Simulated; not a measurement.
# Pr4Br4, PBE: a self-consistent calculation at fixed positions

Program: an electronic-structure code (development build), plane waves with its own PAW datasets. The cell is a known structure type with other elements put in, then strained and with its atoms displaced. It was generated, and needn't be a real material.

## Input

Lengths are in Å, energies in eV and positions fractional. Keys for the starting density, mixing and convergence are left out.

```yaml
crystal:
  lattice:
    - [-3.850828, 3.71071, 5.046117]
    - [3.871282, -3.797828, 5.126808]
    - [3.872241, 3.81924, -5.111465]
  atoms:
    - { symbol: Pr, position: [0.008732, 0.001205, 0.003673] }
    - { symbol: Pr, position: [0.988754, 0.504512, 0.001909] }
    - { symbol: Pr, position: [0.497788, 0.000368, 0.506134] }
    - { symbol: Pr, position: [0.011756, 0.009522, 0.512163] }
    - { symbol: Br, position: [0.430726, 0.190477, 0.262552] }
    - { symbol: Br, position: [0.178404, 0.435518, 0.749498] }
    - { symbol: Br, position: [0.57973, 0.833624, 0.762776] }
    - { symbol: Br, position: [0.817333, 0.560196, 0.249257] }
kpoints:
  mp_grid: { grid: [3, 3, 4], shift: [0.0, 0.0, 0.5] }
magnetization:
  spin_polarized: false
scf:
  occupations: { method: fermi_dirac }
  lower_state_search: "off"
hamiltonian:
  pseudopotentials: { kind: paw }
  xc: pbe
basis:
  ecutwfc: 420
```

## Result

- Free energy: -38873.1024 eV per cell, -4859.1378 eV per atom (its zero depends on the PAW datasets)
- Energy extrapolated to zero smearing: -38872.0670 eV per cell
- Valence electrons: 80
- k-points at the start of the run: 18
- Spin: not polarised

Electrons near each atom are the smooth valence density's integral over a sphere (radii in Å: Pr 1.40, Br 1.40). The spheres may overlap, only waves up to 11 Å⁻¹ are summed, and the values aren't ionic charges.

| Atom | Electrons |
|---|---|
| Pr 1 | 10.62 |
| Pr 2 | 10.55 |
| Pr 3 | 10.58 |
| Pr 4 | 10.53 |
| Br 5 | 6.26 |
| Br 6 | 6.20 |
| Br 7 | 6.27 |
| Br 8 | 6.20 |

Long-wave Fourier components of the smooth valence density, as its integral over the cell times exp(-iG·r), in electrons:

| h k l | d, Å | Re | Im |
|---|---|---|---|
| 0 1 0 | 6.173 | 15.1 | -0.96 |
| 1 0 -1 | 6.149 | 15.4 | 1.21 |
| 0 1 -1 | 6.102 | -14.7 | -0.23 |
| 1 0 0 | 6.002 | 15.1 | -0.36 |
| 0 0 1 | 5.413 | 0.04 | 0.76 |
| 1 -1 0 | 5.383 | -0.25 | -1.70 |
| 1 1 -1 | 5.086 | 0.79 | 0.48 |
| 1 -1 -1 | 3.872 | 17.2 | -0.09 |
| 1 -1 1 | 3.764 | -16.6 | -0.39 |
| 0 2 -1 | 3.725 | 11.5 | -0.51 |
| 1 1 -2 | 3.724 | 11.9 | -0.72 |
| 1 1 0 | 3.689 | -11.8 | -1.30 |
| 2 0 -1 | 3.669 | -12.0 | 0.29 |
| 1 0 -2 | 3.272 | 15.5 | 1.19 |

This state isn't known to be the ground state.
